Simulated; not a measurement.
# Os2Ru4, PBE: a self-consistent calculation at fixed positions

Program: an electronic-structure code (development build), plane waves with its own PAW datasets. The cell is a known structure type with other elements put in, at an estimated volume. It was generated, and needn't be a real material.

## Input

Lengths are in Å, energies in eV and positions fractional. Keys for the starting density, mixing and convergence are left out.

```yaml
crystal:
  lattice:
    - [0.0, 3.538996, 3.538996]
    - [3.538996, 0.0, 3.538996]
    - [3.538996, 3.538996, 0.0]
  atoms:
    - { symbol: Os, position: [0.0, 0.0, 0.0] }
    - { symbol: Os, position: [0.25, 0.25, 0.25] }
    - { symbol: Ru, position: [0.625, 0.625, 0.625] }
    - { symbol: Ru, position: [0.125, 0.625, 0.625] }
    - { symbol: Ru, position: [0.625, 0.625, 0.125] }
    - { symbol: Ru, position: [0.625, 0.125, 0.625] }
kpoints:
  mp_grid: { grid: [5, 5, 5], shift: [0.0, 0.0, 0.0] }
magnetization:
  spin_polarized: false
scf:
  occupations: { method: fermi_dirac, width: 0.036 }
  lower_state_search: "off"
hamiltonian:
  pseudopotentials: { kind: paw }
  xc: pbe
basis:
  ecutwfc: 420
```

## Result

- Free energy: -46279.6026 eV per cell, -7713.2671 eV per atom (its zero depends on the PAW datasets)
- Energy extrapolated to zero smearing: -46279.5874 eV per cell
- Valence electrons: 96
- k-points at the start of the run: 10
- Spin: not polarised

Electrons near each atom are the smooth valence density's integral over a sphere (radii in Å: Os 1.40, Ru 1.40). The spheres may overlap, only waves up to 11 Å⁻¹ are summed, and the values aren't ionic charges.

| Atom | Electrons |
|---|---|
| Os 1 | 14.55 |
| Os 2 | 14.55 |
| Ru 3 | 15.58 |
| Ru 4 | 15.58 |
| Ru 5 | 15.58 |
| Ru 6 | 15.58 |

Long-wave Fourier components of the smooth valence density, as its integral over the cell times exp(-iG·r), in electrons:

| h k l | d, Å | Re | Im |
|---|---|---|---|
| 0 0 1 | 4.087 | -5.37 | 5.37 |
| 0 1 0 | 4.087 | -5.37 | 5.37 |
| 1 0 0 | 4.087 | -5.37 | 5.37 |
| 1 1 1 | 4.087 | -5.37 | -5.37 |
| 0 1 -1 | 2.502 | 14.5 | 0.00 |
| 1 0 -1 | 2.502 | 14.5 | 0.00 |
| 1 1 2 | 2.502 | 14.5 | 0.00 |
| 1 2 1 | 2.502 | 14.5 | 0.00 |
| 1 -1 0 | 2.502 | 14.5 | 0.00 |
| 2 1 1 | 2.502 | 14.5 | 0.00 |
| 0 1 2 | 2.134 | 14.7 | 14.7 |
| 0 2 1 | 2.134 | 14.7 | 14.7 |
| 1 0 2 | 2.134 | 14.7 | 14.7 |
| 1 1 -1 | 2.134 | 14.7 | -14.7 |

This state isn't known to be the ground state.
